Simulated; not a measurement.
# BaTiO3, HSE06: a self-consistent calculation at fixed positions

Program: an electronic-structure code (development build), plane waves with its own PAW datasets. The cell is a known structure type with other elements put in, at an estimated volume. It was generated, and needn't be a real material.

## Input

Lengths are in Å, energies in eV and positions fractional. Keys for the starting density, mixing and convergence are left out.

```yaml
crystal:
  lattice:
    - [3.968704, 0.0, 0.0]
    - [0.0, 3.968704, 0.0]
    - [0.0, 0.0, 3.968704]
  atoms:
    - { symbol: Ba, position: [0.0, 0.0, 0.0] }
    - { symbol: Ti, position: [0.5, 0.5, 0.5] }
    - { symbol: O, position: [0.0, 0.5, 0.5] }
    - { symbol: O, position: [0.5, 0.0, 0.5] }
    - { symbol: O, position: [0.5, 0.5, 0.0] }
kpoints:
  mp_grid: { grid: [3, 3, 3], shift: [0, 0, 0] }
magnetization:
  spin_polarized: false
scf:
  occupations: { method: fermi_dirac }
hamiltonian:
  pseudopotentials: { kind: paw }
  xc: hse06
basis:
  ecutwfc: 420
```

## Result

The hybrid ran on the mesh above. Its free energy and density were then corrected to a 5×5×5 mesh, by adding the change that a PBE run showed between the two meshes.

- Free energy: -10163.4658 eV per cell, -2032.6932 eV per atom (its zero depends on the PAW datasets)
- Valence electrons: 40
- k-points at the start of the run: 4
- Spin: not polarised

Electrons near each atom are the smooth valence density's integral over a sphere (radii in Å: Ba 1.40, Ti 1.40, O 0.95). The spheres may overlap, only waves up to 11 Å⁻¹ are summed, and the values aren't ionic charges.

| Atom | Electrons |
|---|---|
| Ba 1 | 7.45 |
| Ti 2 | 11.72 |
| O 3 | 5.77 |
| O 4 | 5.77 |
| O 5 | 5.77 |

Long-wave Fourier components of the smooth valence density, as its integral over the cell times exp(-iG·r), in electrons:

| h k l | d, Å | Re | Im |
|---|---|---|---|
| 0 0 1 | 3.969 | -8.46 | 0.00 |
| 0 1 0 | 3.969 | -8.46 | 0.00 |
| 1 0 0 | 3.969 | -8.46 | 0.00 |
| 0 1 1 | 2.806 | 5.36 | 0.00 |
| 0 1 -1 | 2.806 | 5.36 | 0.00 |
| 1 0 1 | 2.806 | 5.36 | 0.00 |
| 1 0 -1 | 2.806 | 5.36 | 0.00 |
| 1 1 0 | 2.806 | 5.36 | 0.00 |
| 1 -1 0 | 2.806 | 5.36 | 0.00 |
| 1 1 1 | 2.291 | 7.07 | 0.00 |
| 1 1 -1 | 2.291 | 7.07 | 0.00 |
| 1 -1 1 | 2.291 | 7.07 | 0.00 |
| 1 -1 -1 | 2.291 | 7.07 | 0.00 |
| 0 0 2 | 1.984 | 14.6 | 0.00 |

This state isn't known to be the ground state.
